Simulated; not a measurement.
# Al2V4O8, PBE +U: a self-consistent calculation at fixed positions

Program: an electronic-structure code (development build), plane waves with its own PAW datasets. The cell is strained, with displaced atoms. It was generated, and needn't be a real material.

## Input

Lengths are in Å, energies in eV and positions fractional. Keys for the starting density, mixing and convergence are left out.

```yaml
crystal:
  lattice:
    - [-0.085111, 3.902059, 4.125125]
    - [4.09174, -0.1111, 4.151114]
    - [4.202105, 4.038414, -0.221466]
  atoms:
    - { symbol: Al, position: [0.003967, 0.009783, 0.95674] }
    - { symbol: Al, position: [0.238638, 0.249383, 0.238745] }
    - { symbol: V, position: [0.611869, 0.620406, 0.610003] }
    - { symbol: V, position: [0.110936, 0.647021, 0.618798] }
    - { symbol: V, position: [0.6237, 0.602938, 0.117398] }
    - { symbol: V, position: [0.62446, 0.134869, 0.602072] }
    - { symbol: O, position: [0.363372, 0.386728, 0.354932] }
    - { symbol: O, position: [0.339964, 0.906622, 0.897341] }
    - { symbol: O, position: [0.38849, 0.378314, 0.859996] }
    - { symbol: O, position: [0.856366, 0.382539, 0.86018] }
    - { symbol: O, position: [0.840145, 0.432872, 0.352683] }
    - { symbol: O, position: [0.874551, 0.854238, 0.913327] }
    - { symbol: O, position: [0.379335, 0.854687, 0.395142] }
    - { symbol: O, position: [0.873277, 0.860288, 0.377736] }
kpoints:
  mp_grid: { grid: [4, 4, 4], shift: [0.5, 0.0, 0.0] }
magnetization:
  spin_polarized: true
scf:
  occupations: { method: fermi_dirac }
hamiltonian:
  pseudopotentials: { kind: paw }
  xc: pbe
  hubbard:
    projectors: all-electron-ortho-atomic
    sites: [{ species: V, l: d, u_eff: 4.44 }]
basis:
  ecutwfc: 420
```

## Result

- Free energy: -17264.6725 eV per cell, -1233.1909 eV per atom (its zero depends on the PAW datasets)
- Energy extrapolated to zero smearing: -17264.6720 eV per cell
- Valence electrons: 106
- k-points at the start of the run: 32
- Spin: collinear
- Total spin moment of the cell: about 0.0 μB

Electrons near each atom are the smooth valence density's integral over a sphere (radii in Å: Al 1.40, V 1.40, O 0.95). The spheres may overlap, only waves up to 11 Å⁻¹ are summed, and the values aren't ionic charges. The spin moments are the program's own, from other spheres that don't overlap.

| Atom | Electrons | Spin moment, μB |
|---|---|---|
| Al 1 | 5.11 | 0.00 |
| Al 2 | 3.31 | 0.00 |
| V 3 | 13.21 | -1.42 |
| V 4 | 12.72 | -1.96 |
| V 5 | 12.77 | 1.44 |
| V 6 | 12.42 | 2.11 |
| O 7 | 5.84 | 0.00 |
| O 8 | 5.86 | -0.01 |
| O 9 | 5.81 | 0.00 |
| O 10 | 5.85 | 0.01 |
| O 11 | 5.89 | -0.03 |
| O 12 | 5.90 | -0.01 |
| O 13 | 5.87 | -0.01 |
| O 14 | 5.78 | 0.00 |

Long-wave Fourier components of the smooth valence density, as the integral over the cell of the density times exp(-iG·r), in electrons:

| h k l | d, Å | Re | Im |
|---|---|---|---|
| 0 0 1 | 4.971 | -14.1 | 11.0 |
| 0 1 0 | 4.805 | -16.3 | 15.3 |
| 1 0 0 | 4.756 | -13.9 | 14.0 |
| 1 1 1 | 4.634 | -11.6 | -12.1 |
| 1 1 0 | 4.240 | 3.29 | 0.46 |
| 0 1 1 | 4.186 | 1.88 | -0.38 |
| 1 0 1 | 4.021 | 3.60 | 0.15 |
| 1 0 -1 | 3.050 | 1.12 | -1.46 |
| 0 1 -1 | 3.008 | 0.17 | -3.44 |
| 1 2 1 | 2.913 | -0.13 | -4.24 |
| 1 1 2 | 2.906 | 1.42 | -2.33 |
| 1 -1 0 | 2.894 | 1.71 | -7.90 |
| 2 1 1 | 2.834 | 0.68 | -1.34 |
| 1 1 -1 | 2.620 | 9.35 | -12.4 |

This state isn't known to be the ground state.
